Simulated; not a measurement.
# Sn2Zr6, PBE: a self-consistent calculation at fixed positions

Program: an electronic-structure code (development build), plane waves with its own PAW datasets. The cell matches entry 1528001 of the Crystallography Open Database, at 0.998 times its volume per atom.

## Input

Lengths are in Å, energies in eV and positions fractional. Keys for the starting density, mixing and convergence are left out.

```yaml
crystal:
  lattice:
    - [5.625697, 0.0, 0.0]
    - [0.0, 5.625697, 0.0]
    - [0.0, 0.0, 5.625697]
  atoms:
    - { symbol: Sn, position: [0.0, 0.0, 0.0] }
    - { symbol: Sn, position: [0.5, 0.5, 0.5] }
    - { symbol: Zr, position: [0.25, 0.0, 0.5] }
    - { symbol: Zr, position: [0.5, 0.75, 0.0] }
    - { symbol: Zr, position: [0.75, 0.0, 0.5] }
    - { symbol: Zr, position: [0.5, 0.25, 0.0] }
    - { symbol: Zr, position: [0.0, 0.5, 0.75] }
    - { symbol: Zr, position: [0.0, 0.5, 0.25] }
kpoints:
  mp_grid: { grid: [3, 3, 3], shift: [0.0, 0.0, 0.0] }
magnetization:
  spin_polarized: false
scf:
  occupations: { method: fermi_dirac }
  lower_state_search: "off"
hamiltonian:
  pseudopotentials: { kind: paw }
  xc: pbe
basis:
  ecutwfc: 420
```

## Result

- Free energy: -37154.3814 eV per cell, -4644.2977 eV per atom (its zero depends on the PAW datasets)
- Energy extrapolated to zero smearing: -37154.1807 eV per cell
- Valence electrons: 100
- k-points at the start of the run: 4
- Spin: not polarised

Electrons near each atom are the smooth valence density's integral over a sphere (radii in Å: Sn 1.40, Zr 1.40). The spheres may overlap, only waves up to 11 Å⁻¹ are summed, and the values aren't ionic charges.

| Atom | Electrons |
|---|---|
| Sn 1 | 12.43 |
| Sn 2 | 12.43 |
| Zr 3 | 10.12 |
| Zr 4 | 10.12 |
| Zr 5 | 10.12 |
| Zr 6 | 10.12 |
| Zr 7 | 10.12 |
| Zr 8 | 10.12 |

Long-wave Fourier components of the smooth valence density, as its integral over the cell times exp(-iG·r), in electrons:

| h k l | d, Å | Re | Im |
|---|---|---|---|
| 0 1 1 | 3.978 | 4.40 | 0.00 |
| 0 1 -1 | 3.978 | 4.40 | 0.00 |
| 1 0 1 | 3.978 | 4.40 | 0.00 |
| 1 0 -1 | 3.978 | 4.40 | 0.00 |
| 1 1 0 | 3.978 | 4.40 | 0.00 |
| 1 -1 0 | 3.978 | 4.40 | 0.00 |
| 0 0 2 | 2.813 | 26.6 | 0.00 |
| 0 2 0 | 2.813 | 26.6 | 0.00 |
| 2 0 0 | 2.813 | 26.6 | 0.00 |
| 0 1 2 | 2.516 | 18.6 | 0.00 |
| 0 1 -2 | 2.516 | 18.6 | 0.00 |
| 0 2 1 | 2.516 | -18.6 | 0.00 |
| 0 2 -1 | 2.516 | -18.6 | 0.00 |
| 1 0 2 | 2.516 | -18.6 | 0.00 |

This state isn't known to be the ground state.
